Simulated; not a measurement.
# Gd2O6H6ZnTb, a composed functional: a self-consistent calculation at fixed positions

Program: an electronic-structure code (development build), plane waves with its own PAW datasets. The cell is a stack of two films. It was generated, and needn't be a real material.

## Input

Lengths are in Å, energies in eV and positions fractional. Keys for the starting density, mixing and convergence are left out.

```yaml
crystal:
  lattice:
    - [5.623382, -0.03552, -0.002658]
    - [0.022462, -3.437524, 0.013137]
    - [-0.004185, -0.03271, 8.760276]
  atoms:
    - { symbol: Gd, position: [0.621189, 0.440495, 0.111068] }
    - { symbol: Gd, position: [0.610654, 0.952552, 0.565261] }
    - { symbol: O, position: [0.762003, 0.4426, 0.39919] }
    - { symbol: O, position: [0.878029, 0.947062, 0.127336] }
    - { symbol: O, position: [0.231434, 0.436479, 0.069301] }
    - { symbol: O, position: [0.475016, 0.940797, 0.279061] }
    - { symbol: O, position: [0.364596, 0.430974, 0.552698] }
    - { symbol: O, position: [0.00186, 0.947756, 0.60863] }
    - { symbol: H, position: [0.912525, 0.435476, 0.395593] }
    - { symbol: H, position: [0.945824, 0.944103, 0.238645] }
    - { symbol: H, position: [0.160186, 0.424949, 0.174702] }
    - { symbol: H, position: [0.326842, 0.937989, 0.282561] }
    - { symbol: H, position: [0.28062, 0.449229, 0.452691] }
    - { symbol: H, position: [0.082395, 0.932331, 0.505059] }
    - { symbol: Zn, position: [0.749421, 0.154666, 0.812341] }
    - { symbol: Tb, position: [0.242464, 0.649634, 0.810914] }
kpoints:
  mp_grid: { grid: [3, 5, 2], shift: [0.5, 0.5, 0.5] }
magnetization:
  spin_polarized: false
scf:
  occupations: { method: fermi_dirac }
  lower_state_search: standard
hamiltonian:
  pseudopotentials: { kind: paw }
  xc: { exchange: r2scan, correlation: pbe }
basis:
  ecutwfc: 500
```

## Result

- Free energy: -35462.8551 eV per cell, -2216.4284 eV per atom (its zero depends on the PAW datasets)
- Energy extrapolated to zero smearing: -35462.6701 eV per cell
- Valence electrons: 109
- k-points at the start of the run: 15
- Spin: not polarised

Electrons near each atom are the smooth valence density's integral over a sphere (radii in Å: Gd 1.40, O 0.95, H 0.66, Zn 1.40, Tb 1.40). The spheres may overlap, only waves up to 11 Å⁻¹ are summed, and the values aren't ionic charges.

| Atom | Electrons |
|---|---|
| Gd 1 | 15.98 |
| Gd 2 | 16.18 |
| O 3 | 6.02 |
| O 4 | 5.85 |
| O 5 | 5.86 |
| O 6 | 6.04 |
| O 7 | 5.95 |
| O 8 | 5.85 |
| H 9 | 1.46 |
| H 10 | 0.89 |
| H 11 | 0.96 |
| H 12 | 1.51 |
| H 13 | 0.99 |
| H 14 | 0.95 |
| Zn 15 | 11.31 |
| Tb 16 | 16.77 |

Long-wave Fourier components of the smooth valence density, as its integral over the cell times exp(-iG·r), in electrons:

| h k l | d, Å | Re | Im |
|---|---|---|---|
| 0 0 1 | 8.760 | -0.20 | 9.13 |
| 1 0 0 | 5.623 | -18.2 | 11.7 |
| 1 0 -1 | 4.734 | -5.56 | -10.7 |
| 1 0 1 | 4.730 | 15.3 | 1.46 |
| 0 0 2 | 4.380 | -1.09 | -16.5 |
| 1 0 -2 | 3.457 | -12.7 | -1.74 |
| 1 0 2 | 3.454 | 4.10 | 12.0 |
| 0 1 0 | 3.437 | -1.79 | 1.25 |
| 0 1 1 | 3.208 | -21.5 | 2.89 |
| 0 1 -1 | 3.192 | -10.2 | -11.0 |
| 1 1 0 | 2.950 | 18.4 | 19.1 |
| 0 0 3 | 2.920 | -26.6 | -7.03 |
| 1 -1 0 | 2.916 | -10.4 | 13.5 |
| 2 0 0 | 2.812 | -17.3 | -10.6 |

This state isn't known to be the ground state.
